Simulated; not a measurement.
# Cu2O4H4, PBEsol: a self-consistent calculation at fixed positions

Program: an electronic-structure code (development build), plane waves with its own PAW datasets. The cell is a crystal's, with a point defect. It was generated, and needn't be a real material.

## Input

Lengths are in Å, energies in eV and positions fractional. Keys for the starting density, mixing and convergence are left out.

```yaml
crystal:
  lattice:
    - [2.981645, 0.018575, 0.031203]
    - [1.457439, -5.184236, -0.051957]
    - [-0.055654, -0.067047, -5.237304]
  atoms:
    - { symbol: Cu, position: [0.179501, 0.634165, 0.759554] }
    - { symbol: Cu, position: [0.830211, 0.363868, 0.243424] }
    - { symbol: O, position: [0.559039, 0.887198, 0.752685] }
    - { symbol: O, position: [0.447705, 0.109718, 0.248518] }
    - { symbol: O, position: [0.809747, 0.406491, 0.809222] }
    - { symbol: H, position: [0.214001, 0.589964, 0.30474] }
    - { symbol: H, position: [0.503316, 0.982804, 0.590778] }
    - { symbol: O, position: [0.483741, 0.02015, 0.082253] }
    - { symbol: H, position: [0.904932, 0.196646, 0.809344] }
    - { symbol: H, position: [0.088244, 0.804048, 0.306048] }
kpoints:
  mp_grid: { grid: [6, 4, 4], shift: [0.0, 0.5, 0.0] }
magnetization:
  spin_polarized: false
scf:
  occupations: { method: fermi_dirac, width: 0.011 }
  lower_state_search: "off"
hamiltonian:
  pseudopotentials: { kind: paw }
  xc: pbesol
basis:
  ecutwfc: 420
```

## Result

- Free energy: -15468.6157 eV per cell, -1546.8616 eV per atom (its zero depends on the PAW datasets)
- Energy extrapolated to zero smearing: -15468.6119 eV per cell
- Valence electrons: 66
- k-points at the start of the run: 48
- Spin: not polarised

Electrons near each atom are the smooth valence density's integral over a sphere (radii in Å: Cu 1.40, O 0.95, H 0.66). The spheres may overlap, only waves up to 11 Å⁻¹ are summed, and the values aren't ionic charges.

| Atom | Electrons |
|---|---|
| Cu 1 | 19.09 |
| Cu 2 | 18.64 |
| O 3 | 5.84 |
| O 4 | 6.97 |
| O 5 | 5.73 |
| H 6 | 0.61 |
| H 7 | 1.06 |
| O 8 | 6.92 |
| H 9 | 0.78 |
| H 10 | 0.56 |

Long-wave Fourier components of the smooth valence density, as its integral over the cell times exp(-iG·r), in electrons:

| h k l | d, Å | Re | Im |
|---|---|---|---|
| 0 0 1 | 5.235 | 7.52 | 2.24 |
| 0 1 0 | 5.192 | -13.1 | -3.00 |
| 0 1 1 | 3.735 | -24.7 | -7.09 |
| 0 1 -1 | 3.640 | 27.2 | 3.30 |
| 1 0 0 | 2.875 | 3.02 | 2.82 |
| 1 1 0 | 2.856 | -0.20 | -3.74 |
| 0 0 2 | 2.618 | -36.7 | 0.68 |
| 0 2 0 | 2.596 | 2.99 | 2.71 |
| 1 0 -1 | 2.549 | -18.5 | -0.76 |
| 1 1 -1 | 2.521 | 15.3 | -3.94 |
| 1 1 1 | 2.494 | -19.7 | 1.07 |
| 1 0 1 | 2.491 | 14.6 | 2.88 |
| 0 1 2 | 2.362 | 14.7 | -4.53 |
| 0 2 1 | 2.350 | 17.7 | 0.30 |

This state isn't known to be the ground state.
